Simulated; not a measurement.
# Ge4I4, r2SCAN: a self-consistent calculation at fixed positions

Program: an electronic-structure code (development build), plane waves with its own PAW datasets. The cell is a known structure type with other elements put in, then strained and with its atoms displaced. It was generated, and needn't be a real material.

## Input

Lengths are in Å, energies in eV and positions fractional. Keys for the starting density, mixing and convergence are left out.

```yaml
crystal:
  lattice:
    - [4.17831, 0.073674, 0.017952]
    - [-2.025351, 3.550792, -0.078867]
    - [0.076213, -0.342613, 18.301383]
  atoms:
    - { symbol: Ge, position: [0.348221, 0.674377, 0.899803] }
    - { symbol: Ge, position: [0.671594, 0.349113, 0.401015] }
    - { symbol: Ge, position: [0.32944, 0.670758, 0.599743] }
    - { symbol: Ge, position: [0.670467, 0.344874, 0.100718] }
    - { symbol: I, position: [0.329186, 0.659126, 0.1757] }
    - { symbol: I, position: [0.65512, 0.32634, 0.678214] }
    - { symbol: I, position: [0.335416, 0.678421, 0.323187] }
    - { symbol: I, position: [0.662943, 0.328619, 0.824368] }
kpoints:
  mp_grid: { grid: [5, 5, 1], shift: [0.5, 0.0, 0.5] }
magnetization:
  spin_polarized: false
scf:
  occupations: { method: fermi_dirac }
  lower_state_search: "off"
hamiltonian:
  pseudopotentials: { kind: paw }
  xc: r2scan
basis:
  ecutwfc: 500
```

## Result

- Free energy: -47314.2763 eV per cell, -5914.2845 eV per atom (its zero depends on the PAW datasets)
- Energy extrapolated to zero smearing: -47314.2280 eV per cell
- Valence electrons: 124
- k-points at the start of the run: 13
- Spin: not polarised

Electrons near each atom are the smooth valence density's integral over a sphere (radii in Å: Ge 1.40, I 1.40). The spheres may overlap, only waves up to 11 Å⁻¹ are summed, and the values aren't ionic charges.

| Atom | Electrons |
|---|---|
| Ge 1 | 12.60 |
| Ge 2 | 12.57 |
| Ge 3 | 12.57 |
| Ge 4 | 12.60 |
| I 5 | 15.21 |
| I 6 | 15.20 |
| I 7 | 15.19 |
| I 8 | 15.21 |

Long-wave Fourier components of the smooth valence density, as its integral over the cell times exp(-iG·r), in electrons:

| h k l | d, Å | Re | Im |
|---|---|---|---|
| 0 0 1 | 18.291 | 0.24 | 0.08 |
| 0 0 2 | 9.145 | -21.7 | 0.11 |
| 0 0 3 | 6.097 | -0.67 | -0.37 |
| 0 0 4 | 4.573 | -51.4 | 0.42 |
| 1 0 0 | 3.666 | -45.5 | 0.04 |
| 0 0 5 | 3.658 | -0.92 | 0.30 |
| 1 0 -1 | 3.602 | 13.5 | 2.21 |
| 1 0 1 | 3.586 | -14.7 | -1.06 |
| 0 1 0 | 3.584 | -43.9 | 1.05 |
| 1 -1 0 | 3.554 | -43.0 | -0.99 |
| 0 1 -1 | 3.543 | -15.4 | -2.01 |
| 1 -1 1 | 3.506 | 14.4 | 0.61 |
| 0 1 1 | 3.492 | 14.6 | 1.29 |
| 1 -1 -1 | 3.471 | -12.9 | 0.87 |

This state isn't known to be the ground state.
